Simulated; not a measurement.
# I2Cu2, PBEsol: a self-consistent calculation at fixed positions

Program: an electronic-structure code (development build), plane waves with its own PAW datasets. The cell is strained, with displaced atoms. It was generated, and needn't be a real material.

## Input

Lengths are in Å, energies in eV and positions fractional. Keys for the starting density, mixing and convergence are left out.

```yaml
crystal:
  lattice:
    - [-3.061339, -0.010296, 3.0867]
    - [3.088053, -0.138053, 3.113413]
    - [-0.127757, 6.336322, -0.148349]
  atoms:
    - { symbol: I, position: [0.941422, 0.530858, 0.255292] }
    - { symbol: I, position: [0.525061, 0.994603, 0.731229] }
    - { symbol: Cu, position: [0.933952, 0.012065, 0.977837] }
    - { symbol: Cu, position: [0.465892, 0.522243, 0.50784] }
kpoints:
  mp_grid: { grid: [4, 4, 3], shift: [0.5, 0.0, 0.0] }
magnetization:
  spin_polarized: false
scf:
  occupations: { method: fermi_dirac, width: 0.0242 }
  lower_state_search: "off"
hamiltonian:
  pseudopotentials: { kind: paw }
  xc: pbesol
basis:
  ecutwfc: 420
```

## Result

- Free energy: -28041.9452 eV per cell, -7010.4863 eV per atom (its zero depends on the PAW datasets)
- Energy extrapolated to zero smearing: -28041.9452 eV per cell
- Valence electrons: 72
- k-points at the start of the run: 24
- Spin: not polarised

Electrons near each atom are the smooth valence density's integral over a sphere (radii in Å: I 1.40, Cu 1.40). The spheres may overlap, only waves up to 11 Å⁻¹ are summed, and the values aren't ionic charges.

| Atom | Electrons |
|---|---|
| I 1 | 15.07 |
| I 2 | 15.19 |
| Cu 3 | 18.38 |
| Cu 4 | 18.42 |

Long-wave Fourier components of the smooth valence density, as its integral over the cell times exp(-iG·r), in electrons:

| h k l | d, Å | Re | Im |
|---|---|---|---|
| 0 0 1 | 6.327 | -2.39 | 3.23 |
| 0 1 0 | 4.379 | 0.33 | 4.01 |
| 1 0 0 | 4.347 | -1.73 | 9.86 |
| 0 1 -1 | 3.710 | 28.3 | -28.3 |
| 1 0 -1 | 3.590 | 28.7 | 30.1 |
| 1 0 1 | 3.576 | 32.0 | -11.6 |
| 0 1 1 | 3.500 | 31.5 | 20.3 |
| 0 0 2 | 3.163 | 8.37 | 0.89 |
| 1 1 0 | 3.097 | 8.17 | 5.49 |
| 1 -1 0 | 3.073 | 7.96 | 8.58 |
| 1 1 -1 | 2.835 | 4.07 | 1.04 |
| 1 -1 1 | 2.809 | -7.58 | 2.85 |
| 1 1 1 | 2.732 | -2.95 | 6.05 |
| 1 -1 -1 | 2.721 | 8.24 | 0.48 |

This state isn't known to be the ground state.
